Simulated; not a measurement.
# Sm6S8, PBE: a self-consistent calculation at fixed positions

Program: an electronic-structure code (development build), plane waves with its own PAW datasets. The cell is strained, with displaced atoms. It was generated, and needn't be a real material.

## Input

Lengths are in Å, energies in eV and positions fractional. Keys for the starting density, mixing and convergence are left out.

```yaml
crystal:
  lattice:
    - [-4.329672, 4.315465, 4.326229]
    - [4.333057, -4.307509, 4.321658]
    - [4.325623, 4.30346, -4.318273]
  atoms:
    - { symbol: Sm, position: [0.264617, 0.625285, 0.352456] }
    - { symbol: Sm, position: [0.369193, 0.237396, 0.618523] }
    - { symbol: Sm, position: [0.7022, 0.863277, 0.092564] }
    - { symbol: Sm, position: [0.103547, 0.760149, 0.877194] }
    - { symbol: Sm, position: [0.634876, 0.38213, 0.234402] }
    - { symbol: Sm, position: [0.881949, 0.136016, 0.750027] }
    - { symbol: S, position: [0.113892, 0.115073, 0.122935] }
    - { symbol: S, position: [0.844664, 0.466876, 0.988041] }
    - { symbol: S, position: [0.496237, 0.973232, 0.348414] }
    - { symbol: S, position: [0.980561, 0.838243, 0.478323] }
    - { symbol: S, position: [0.358243, 0.504576, 0.987449] }
    - { symbol: S, position: [0.644675, 0.641596, 0.618333] }
    - { symbol: S, position: [0.006411, 0.401807, 0.51515] }
    - { symbol: S, position: [0.513761, 0.005312, 0.885172] }
kpoints:
  mp_grid: { grid: [3, 3, 3], shift: [0.0, 0.5, 0.5] }
magnetization:
  spin_polarized: false
scf:
  occupations: { method: fermi_dirac }
  lower_state_search: "off"
hamiltonian:
  pseudopotentials: { kind: paw }
  xc: pbe
basis:
  ecutwfc: 420
```

## Result

- Free energy: -56685.0475 eV per cell, -4048.9320 eV per atom (its zero depends on the PAW datasets)
- Energy extrapolated to zero smearing: -56682.6307 eV per cell
- Valence electrons: 144
- k-points at the start of the run: 14
- Spin: not polarised

Electrons near each atom are the smooth valence density's integral over a sphere (radii in Å: Sm 1.40, S 1.32). The spheres may overlap, only waves up to 11 Å⁻¹ are summed, and the values aren't ionic charges.

| Atom | Electrons |
|---|---|
| Sm 1 | 13.67 |
| Sm 2 | 13.59 |
| Sm 3 | 13.75 |
| Sm 4 | 13.67 |
| Sm 5 | 13.69 |
| Sm 6 | 13.66 |
| S 7 | 5.38 |
| S 8 | 5.39 |
| S 9 | 5.40 |
| S 10 | 5.32 |
| S 11 | 5.41 |
| S 12 | 5.36 |
| S 13 | 5.34 |
| S 14 | 5.45 |

Long-wave Fourier components of the smooth valence density, as the integral over the cell of the density times exp(-iG·r), in electrons:

| h k l | d, Å | Re | Im |
|---|---|---|---|
| 0 1 0 | 6.121 | -0.71 | 2.27 |
| 1 0 -1 | 6.116 | 0.38 | -2.89 |
| 1 -1 0 | 6.111 | -1.77 | 1.22 |
| 1 0 0 | 6.110 | -2.23 | 2.32 |
| 0 0 1 | 6.106 | 4.99 | 0.07 |
| 0 1 -1 | 6.099 | -1.37 | -2.51 |
| 1 -1 -1 | 4.329 | -2.94 | -0.99 |
| 1 1 -1 | 4.324 | 5.05 | 1.97 |
| 1 -1 1 | 4.309 | 0.23 | 5.17 |
| 2 -1 -1 | 3.533 | -10.2 | 20.0 |
| 1 -2 0 | 3.532 | 12.7 | 18.7 |
| 0 1 1 | 3.532 | 15.5 | 22.4 |
| 1 1 0 | 3.532 | 9.63 | 15.5 |
| 2 0 -1 | 3.531 | 15.7 | -29.6 |

This state isn't known to be the ground state. Spin polarisation was switched off, and a magnetic state may lie much lower.
